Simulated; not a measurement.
# Au6Ag4Ti2, r2SCAN: a self-consistent calculation at fixed positions

Program: an electronic-structure code (development build), plane waves with its own PAW datasets. The cell is a known structure type with other elements put in, at an estimated volume. It was generated, and needn't be a real material.

## Input

Lengths are in Å, energies in eV and positions fractional. Keys for the starting density, mixing and convergence are left out.

```yaml
crystal:
  lattice:
    - [0.0, 3.649438, 0.0]
    - [9.0689, -1.824719, 0.0]
    - [0.66872, 0.0, -6.471097]
  atoms:
    - { symbol: Au, position: [0.418, 0.836, 0.86962] }
    - { symbol: Au, position: [0.582, 0.164, 0.13038] }
    - { symbol: Au, position: [0.08798, 0.17596, 0.67275] }
    - { symbol: Au, position: [0.91202, 0.82404, 0.32725] }
    - { symbol: Ag, position: [0.95531, 0.91062, 0.6541] }
    - { symbol: Ag, position: [0.04469, 0.08938, 0.3459] }
    - { symbol: Ag, position: [0.28681, 0.57362, 0.92889] }
    - { symbol: Ag, position: [0.71319, 0.42638, 0.07111] }
    - { symbol: Ti, position: [0.35326, 0.70652, 0.5601] }
    - { symbol: Ti, position: [0.64674, 0.29348, 0.4399] }
    - { symbol: Au, position: [0.24751, 0.49502, 0.2908] }
    - { symbol: Au, position: [0.75249, 0.50498, 0.7092] }
kpoints:
  mp_grid: { grid: [5, 2, 3], shift: [0.0, 0.5, 0.5] }
magnetization:
  spin_polarized: false
scf:
  occupations: { method: methfessel_paxton, width: 0.0276 }
  lower_state_search: "off"
hamiltonian:
  pseudopotentials: { kind: paw }
  xc: r2scan
basis:
  ecutwfc: 500
```

## Result

- Free energy: -114392.4279 eV per cell, -9532.7023 eV per atom (its zero depends on the PAW datasets)
- Energy extrapolated to zero smearing: -114392.4275 eV per cell
- Valence electrons: 214
- k-points at the start of the run: 15
- Spin: not polarised

Electrons near each atom are the smooth valence density's integral over a sphere (radii in Å: Au 1.40, Ag 1.40, Ti 1.40). The spheres may overlap, only waves up to 11 Å⁻¹ are summed, and the values aren't ionic charges.

| Atom | Electrons |
|---|---|
| Au 1 | 18.31 |
| Au 2 | 18.31 |
| Au 3 | 18.17 |
| Au 4 | 18.17 |
| Ag 5 | 19.03 |
| Ag 6 | 19.03 |
| Ag 7 | 19.06 |
| Ag 8 | 19.06 |
| Ti 9 | 11.21 |
| Ti 10 | 11.21 |
| Au 11 | 18.27 |
| Au 12 | 18.27 |

Long-wave Fourier components of the smooth valence density, as its integral over the cell times exp(-iG·r), in electrons:

| h k l | d, Å | Re | Im |
|---|---|---|---|
| 0 1 0 | 9.021 | -9.09 | 0.00 |
| 0 0 1 | 6.471 | -9.30 | 0.00 |
| 0 1 1 | 5.535 | -48.8 | 0.00 |
| 0 1 -1 | 5.019 | -1.13 | 0.00 |
| 0 2 0 | 4.510 | 14.2 | 0.00 |
| 0 2 1 | 3.893 | 9.11 | 0.00 |
| 1 0 0 | 3.577 | 10.7 | 0.00 |
| 1 -1 0 | 3.577 | 10.7 | 0.00 |
| 0 2 -1 | 3.534 | 18.2 | 0.00 |
| 0 0 2 | 3.236 | -19.2 | 0.00 |
| 1 0 1 | 3.158 | -29.5 | 0.00 |
| 1 -1 -1 | 3.158 | -29.5 | 0.00 |
| 0 1 2 | 3.150 | -36.1 | 0.00 |
| 1 1 0 | 3.120 | 43.8 | 0.00 |

This state isn't known to be the ground state.
